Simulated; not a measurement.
# In8Pt2Yb2, PBE: a self-consistent calculation at fixed positions

Program: an electronic-structure code (development build), plane waves with its own PAW datasets. The cell is strained, with displaced atoms. It was generated, and needn't be a real material.

## Input

Lengths are in Å, energies in eV and positions fractional. Keys for the starting density, mixing and convergence are left out.

```yaml
crystal:
  lattice:
    - [4.479751, -0.002633, 0.00011]
    - [2.244777, -8.342454, 0.001673]
    - [-0.000186, 0.001469, -7.57317]
  atoms:
    - { symbol: In, position: [0.488612, 0.000217, 0.998486] }
    - { symbol: In, position: [0.485274, 0.007045, 0.499931] }
    - { symbol: Pt, position: [0.765241, 0.452437, 0.748442] }
    - { symbol: Pt, position: [0.205193, 0.544102, 0.246582] }
    - { symbol: In, position: [0.320607, 0.364128, 0.955552] }
    - { symbol: In, position: [0.691869, 0.635371, 0.450352] }
    - { symbol: In, position: [0.677349, 0.645069, 0.050576] }
    - { symbol: In, position: [0.330749, 0.356921, 0.545086] }
    - { symbol: Yb, position: [0.134525, 0.733048, 0.744321] }
    - { symbol: Yb, position: [0.864624, 0.256136, 0.249538] }
    - { symbol: In, position: [0.928556, 0.134581, 0.744355] }
    - { symbol: In, position: [0.066581, 0.872782, 0.2576] }
kpoints:
  mp_grid: { grid: [4, 2, 3], shift: [0.0, 0.0, 0.0] }
magnetization:
  spin_polarized: false
scf:
  occupations: { method: fermi_dirac }
  lower_state_search: "off"
hamiltonian:
  pseudopotentials: { kind: paw }
  xc: pbe
basis:
  ecutwfc: 420
```

## Result

- Free energy: -97424.3872 eV per cell, -8118.6989 eV per atom (its zero depends on the PAW datasets)
- Energy extrapolated to zero smearing: -97424.2473 eV per cell
- Valence electrons: 188
- k-points at the start of the run: 14
- Spin: not polarised

Electrons near each atom are the smooth valence density's integral over a sphere (radii in Å: In 1.40, Pt 1.40, Yb 1.40). The spheres may overlap, only waves up to 11 Å⁻¹ are summed, and the values aren't ionic charges.

| Atom | Electrons |
|---|---|
| In 1 | 11.44 |
| In 2 | 11.46 |
| Pt 3 | 17.06 |
| Pt 4 | 17.07 |
| In 5 | 11.56 |
| In 6 | 11.56 |
| In 7 | 11.55 |
| In 8 | 11.56 |
| Yb 9 | 21.98 |
| Yb 10 | 21.99 |
| In 11 | 11.51 |
| In 12 | 11.49 |

Long-wave Fourier components of the smooth valence density, as its integral over the cell times exp(-iG·r), in electrons:

| h k l | d, Å | Re | Im |
|---|---|---|---|
| 0 1 0 | 8.341 | -25.8 | -1.32 |
| 0 0 1 | 7.573 | -1.52 | -0.66 |
| 0 1 -1 | 5.608 | 6.83 | 1.57 |
| 0 1 1 | 5.606 | -7.98 | -0.80 |
| 1 1 0 | 4.328 | 12.1 | 0.56 |
| 1 0 0 | 4.325 | 12.5 | -0.24 |
| 0 2 0 | 4.171 | -4.12 | -2.84 |
| 0 0 2 | 3.787 | -33.2 | -2.00 |
| 1 1 -1 | 3.758 | 2.24 | -2.66 |
| 1 1 1 | 3.757 | -4.28 | 1.65 |
| 1 0 1 | 3.756 | 2.91 | -2.80 |
| 1 0 -1 | 3.756 | -5.41 | 2.34 |
| 0 2 -1 | 3.654 | 1.73 | 1.44 |
| 0 2 1 | 3.653 | -0.63 | 0.42 |

This state isn't known to be the ground state.
